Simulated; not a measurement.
# Tl3Zr, r2SCAN: a self-consistent calculation at fixed positions

Program: an electronic-structure code (development build), plane waves with its own PAW datasets. The cell is a known structure type with other elements put in, then strained and with its atoms displaced. It was generated, and needn't be a real material.

## Input

Lengths are in Å, energies in eV and positions fractional. Keys for the starting density, mixing and convergence are left out.

```yaml
crystal:
  lattice:
    - [4.693805, 0.116411, 0.015046]
    - [0.116411, 4.72668, 0.046941]
    - [0.015046, 0.046941, 4.59364]
  atoms:
    - { symbol: Tl, position: [0.972476, 0.480823, 0.460425] }
    - { symbol: Tl, position: [0.478133, 0.005458, 0.561087] }
    - { symbol: Tl, position: [0.545744, 0.517007, 0.004909] }
    - { symbol: Zr, position: [0.977489, 0.031822, 0.043318] }
kpoints:
  mp_grid: { grid: [4, 4, 4], shift: [0.5, 0.5, 0.5] }
magnetization:
  spin_polarized: false
scf:
  occupations: { method: fermi_dirac }
  lower_state_search: "off"
hamiltonian:
  pseudopotentials: { kind: paw }
  xc: r2scan
basis:
  ecutwfc: 500
```

## Result

- Free energy: -38570.0342 eV per cell, -9642.5086 eV per atom (its zero depends on the PAW datasets)
- Energy extrapolated to zero smearing: -38570.0033 eV per cell
- Valence electrons: 51
- k-points at the start of the run: 32
- Spin: not polarised

Electrons near each atom are the smooth valence density's integral over a sphere (radii in Å: Tl 1.40, Zr 1.40). The spheres may overlap, only waves up to 11 Å⁻¹ are summed, and the values aren't ionic charges.

| Atom | Electrons |
|---|---|
| Tl 1 | 11.41 |
| Tl 2 | 11.36 |
| Tl 3 | 11.40 |
| Zr 4 | 9.83 |

Long-wave Fourier components of the smooth valence density, as its integral over the cell times exp(-iG·r), in electrons:

| h k l | d, Å | Re | Im |
|---|---|---|---|
| 0 1 0 | 4.722 | -1.21 | -2.20 |
| 1 0 0 | 4.689 | -0.92 | 4.34 |
| 0 0 1 | 4.593 | -0.50 | -1.36 |
| 1 1 0 | 3.412 | -1.44 | -6.48 |
| 0 1 1 | 3.325 | -1.77 | 3.94 |
| 1 0 1 | 3.291 | -0.48 | -3.41 |
| 1 0 -1 | 3.272 | -2.54 | 8.86 |
| 0 1 -1 | 3.260 | -0.85 | -2.52 |
| 1 -1 0 | 3.248 | -1.66 | -0.86 |
| 1 1 1 | 2.764 | 22.2 | -2.82 |
| 1 1 -1 | 2.715 | 22.4 | 2.06 |
| 1 -1 -1 | 2.664 | 21.0 | 4.00 |
| 1 -1 1 | 2.640 | 22.2 | -0.37 |
| 0 2 0 | 2.361 | 18.7 | -1.84 |

This state isn't known to be the ground state.
